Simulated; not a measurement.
# Bi2InLu, r2SCAN: a self-consistent calculation at fixed positions

Program: an electronic-structure code (development build), plane waves with its own PAW datasets. The cell is disordered. It was generated, and needn't be a real material.

## Input

Lengths are in Å, energies in eV and positions fractional. Keys for the starting density, mixing and convergence are left out.

```yaml
crystal:
  lattice:
    - [5.785691, 0.337246, 0.095261]
    - [-0.191295, 5.087495, 0.118189]
    - [-0.867022, 0.353799, 3.939792]
  atoms:
    - { symbol: Bi, position: [0.840706, 0.144325, 0.495549] }
    - { symbol: Bi, position: [0.367747, 0.121688, 0.886782] }
    - { symbol: In, position: [0.660192, 0.625693, 0.023524] }
    - { symbol: Lu, position: [0.203069, 0.645396, 0.367797] }
kpoints:
  mp_grid: { grid: [3, 4, 5], shift: [0.5, 0.0, 0.5] }
magnetization:
  spin_polarized: false
scf:
  occupations: { method: gaussian, width: 0.1027 }
  lower_state_search: "off"
hamiltonian:
  pseudopotentials: { kind: paw }
  xc: r2scan
basis:
  ecutwfc: 500
```

## Result

- Free energy: -45177.6539 eV per cell, -11294.4135 eV per atom (its zero depends on the PAW datasets)
- Energy extrapolated to zero smearing: -45177.6463 eV per cell
- Valence electrons: 68
- k-points at the start of the run: 31
- Spin: not polarised

Electrons near each atom are the smooth valence density's integral over a sphere (radii in Å: Bi 1.40, In 1.40, Lu 1.40). The spheres may overlap, only waves up to 11 Å⁻¹ are summed, and the values aren't ionic charges.

| Atom | Electrons |
|---|---|
| Bi 1 | 12.84 |
| Bi 2 | 12.95 |
| In 3 | 11.51 |
| Lu 4 | 22.73 |

Long-wave Fourier components of the smooth valence density, as its integral over the cell times exp(-iG·r), in electrons:

| h k l | d, Å | Re | Im |
|---|---|---|---|
| 1 0 0 | 5.682 | -1.09 | -10.5 |
| 0 1 0 | 5.052 | -4.74 | 7.02 |
| 0 0 1 | 3.943 | -6.49 | -9.49 |
| 1 1 0 | 3.862 | 9.13 | 7.11 |
| 1 -1 0 | 3.694 | -12.0 | 4.23 |
| 1 0 -1 | 3.586 | -10.7 | 13.9 |
| 0 1 1 | 3.314 | 16.4 | 11.4 |
| 1 -1 -1 | 3.049 | 11.4 | -30.5 |
| 1 0 1 | 2.977 | -22.6 | -0.43 |
| 0 1 -1 | 2.936 | -12.7 | -13.6 |
| 2 0 0 | 2.841 | -20.6 | -1.38 |
| 1 1 -1 | 2.814 | -30.0 | -5.25 |
| 1 1 1 | 2.708 | -11.1 | -27.9 |
| 2 0 -1 | 2.555 | 19.5 | -10.5 |

This state isn't known to be the ground state.
